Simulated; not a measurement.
# Sr3OFe, HSE06: a self-consistent calculation at fixed positions

Program: an electronic-structure code (development build), plane waves with its own PAW datasets. The cell is a known structure type with other elements put in, at an estimated volume. It was generated, and needn't be a real material.

## Input

Lengths are in Å, energies in eV and positions fractional. Keys for the starting density, mixing and convergence are left out.

```yaml
crystal:
  lattice:
    - [4.985555, 0.0, 0.0]
    - [0.0, 4.985555, 0.0]
    - [0.0, 0.0, 4.985555]
  atoms:
    - { symbol: Sr, position: [0.0, 0.5, 0.5] }
    - { symbol: Sr, position: [0.5, 0.0, 0.5] }
    - { symbol: Sr, position: [0.5, 0.5, 0.0] }
    - { symbol: O, position: [0.5, 0.5, 0.5] }
    - { symbol: Fe, position: [0.0, 0.0, 0.0], spin: 4.0 }
kpoints:
  mp_grid: { grid: [2, 2, 2], shift: [0, 0, 0] }
magnetization:
  spin_polarized: true
scf:
  occupations: { method: fermi_dirac, width: 0.038 }
hamiltonian:
  pseudopotentials: { kind: paw }
  xc: hse06
basis:
  ecutwfc: 420
```

## Result

The hybrid ran on the mesh above. Its free energy and density were then corrected to a 4×4×4 mesh, by adding the change that a PBE run showed between the two meshes.

- Free energy: -15687.8795 eV per cell, -3137.5759 eV per atom (its zero depends on the PAW datasets)
- Valence electrons: 52
- Spin: collinear
- Total spin moment of the cell: about 3.5 μB

Electrons near each atom are the smooth valence density's integral over a sphere (radii in Å: Sr 1.40, O 0.95, Fe 1.40). The spheres may overlap, only waves up to 11 Å⁻¹ are summed, and the values aren't ionic charges. The spin moments are the program's own, from other spheres that don't overlap.

| Atom | Electrons | Spin moment, μB |
|---|---|---|
| Sr 1 | 8.13 | 0.00 |
| Sr 2 | 8.13 | 0.00 |
| Sr 3 | 8.13 | 0.00 |
| O 4 | 5.72 | 0.00 |
| Fe 5 | 15.06 | 3.18 |

Long-wave Fourier components of the smooth valence density, as its integral over the cell times exp(-iG·r), in electrons:

| h k l | d, Å | Re | Im |
|---|---|---|---|
| 0 0 1 | 4.986 | 1.41 | 0.00 |
| 0 1 0 | 4.986 | 1.41 | 0.00 |
| 1 0 0 | 4.986 | 1.41 | 0.00 |
| 0 1 1 | 3.525 | 11.9 | 0.00 |
| 0 1 -1 | 3.525 | 11.9 | 0.00 |
| 1 0 1 | 3.525 | 11.9 | 0.00 |
| 1 0 -1 | 3.525 | 11.9 | 0.00 |
| 1 1 0 | 3.525 | 11.9 | 0.00 |
| 1 -1 0 | 3.525 | 11.9 | 0.00 |
| 1 1 1 | 2.878 | 19.7 | 0.00 |
| 1 1 -1 | 2.878 | 19.7 | 0.00 |
| 1 -1 1 | 2.878 | 19.7 | 0.00 |
| 1 -1 -1 | 2.878 | 19.7 | 0.00 |
| 0 0 2 | 2.493 | 25.0 | 0.00 |

This state isn't known to be the ground state. A hybrid can settle in a wrong state on a partly filled d or f shell, so these values are doubtful.
